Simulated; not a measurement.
# O10Sb2Na2In2, a composed functional: a self-consistent calculation at fixed positions

Program: an electronic-structure code (development build), plane waves with its own PAW datasets. The cell is a known structure type with other elements put in, then strained and with its atoms displaced. It was generated, and needn't be a real material.

## Input

Lengths are in Å, energies in eV and positions fractional. Keys for the starting density, mixing and convergence are left out.

```yaml
crystal:
  lattice:
    - [3.632246, 4.74163, -0.006857]
    - [3.522034, -4.658335, 0.052812]
    - [3.160825, 0.081357, -6.781445]
  atoms:
    - { symbol: O, position: [0.070464, 0.929588, 0.243006] }
    - { symbol: O, position: [0.907924, 0.091071, 0.735143] }
    - { symbol: O, position: [0.633929, 0.758009, 0.571442] }
    - { symbol: O, position: [0.253548, 0.36722, 0.916381] }
    - { symbol: O, position: [0.35727, 0.223835, 0.422481] }
    - { symbol: O, position: [0.734204, 0.635212, 0.069557] }
    - { symbol: Sb, position: [0.012478, 0.007488, 0.990041] }
    - { symbol: Sb, position: [0.993253, 0.991481, 0.509375] }
    - { symbol: Na, position: [0.337545, 0.66606, 0.243087] }
    - { symbol: Na, position: [0.67178, 0.356989, 0.742851] }
    - { symbol: In, position: [0.329718, 0.683318, 0.745645] }
    - { symbol: In, position: [0.686909, 0.320441, 0.241077] }
    - { symbol: O, position: [0.318191, 0.912126, 0.854294] }
    - { symbol: O, position: [0.091788, 0.684861, 0.59805] }
    - { symbol: O, position: [0.680771, 0.077507, 0.110685] }
    - { symbol: O, position: [0.890709, 0.300048, 0.392468] }
kpoints:
  mp_grid: { grid: [4, 4, 3], shift: [0.0, 0.0, 0.5] }
magnetization:
  spin_polarized: false
scf:
  occupations: { method: fermi_dirac }
  lower_state_search: "off"
hamiltonian:
  pseudopotentials: { kind: paw }
  xc: { exchange: r2scan, correlation: pbe }
basis:
  ecutwfc: 500
```

## Result

- Free energy: -32876.1176 eV per cell, -2054.7574 eV per atom (its zero depends on the PAW datasets)
- Energy extrapolated to zero smearing: -32875.9180 eV per cell
- Valence electrons: 134
- k-points at the start of the run: 26
- Spin: not polarised

Electrons near each atom are the smooth valence density's integral over a sphere (radii in Å: O 0.95, Sb 1.40, Na 1.40, In 1.40). The spheres may overlap, only waves up to 11 Å⁻¹ are summed, and the values aren't ionic charges.

| Atom | Electrons |
|---|---|
| O 1 | 5.72 |
| O 2 | 5.74 |
| O 3 | 5.80 |
| O 4 | 5.79 |
| O 5 | 5.72 |
| O 6 | 5.70 |
| Sb 7 | 13.19 |
| Sb 8 | 13.51 |
| Na 9 | 8.22 |
| Na 10 | 8.26 |
| In 11 | 13.12 |
| In 12 | 12.57 |
| O 13 | 5.84 |
| O 14 | 5.68 |
| O 15 | 5.70 |
| O 16 | 5.71 |

Long-wave Fourier components of the smooth valence density, as its integral over the cell times exp(-iG·r), in electrons:

| h k l | d, Å | Re | Im |
|---|---|---|---|
| 0 0 1 | 6.801 | -1.36 | 2.42 |
| 1 0 0 | 5.388 | 13.1 | 1.20 |
| 0 1 0 | 5.309 | 15.5 | 0.44 |
| 1 0 1 | 5.210 | 7.12 | -0.48 |
| 0 1 1 | 5.085 | -9.76 | -1.10 |
| 1 -1 0 | 4.699 | 7.08 | 0.86 |
| 1 -1 1 | 3.890 | -6.23 | 1.12 |
| 1 -1 -1 | 3.842 | 9.54 | -0.48 |
| 1 0 -1 | 3.644 | -14.0 | -0.98 |
| 0 1 -1 | 3.639 | 11.0 | -0.96 |
| 1 1 1 | 3.568 | 1.57 | -0.66 |
| 1 0 2 | 3.483 | 41.2 | 1.44 |
| 0 1 2 | 3.428 | 38.0 | 0.61 |
| 0 0 2 | 3.401 | -7.58 | -3.07 |

This state isn't known to be the ground state.
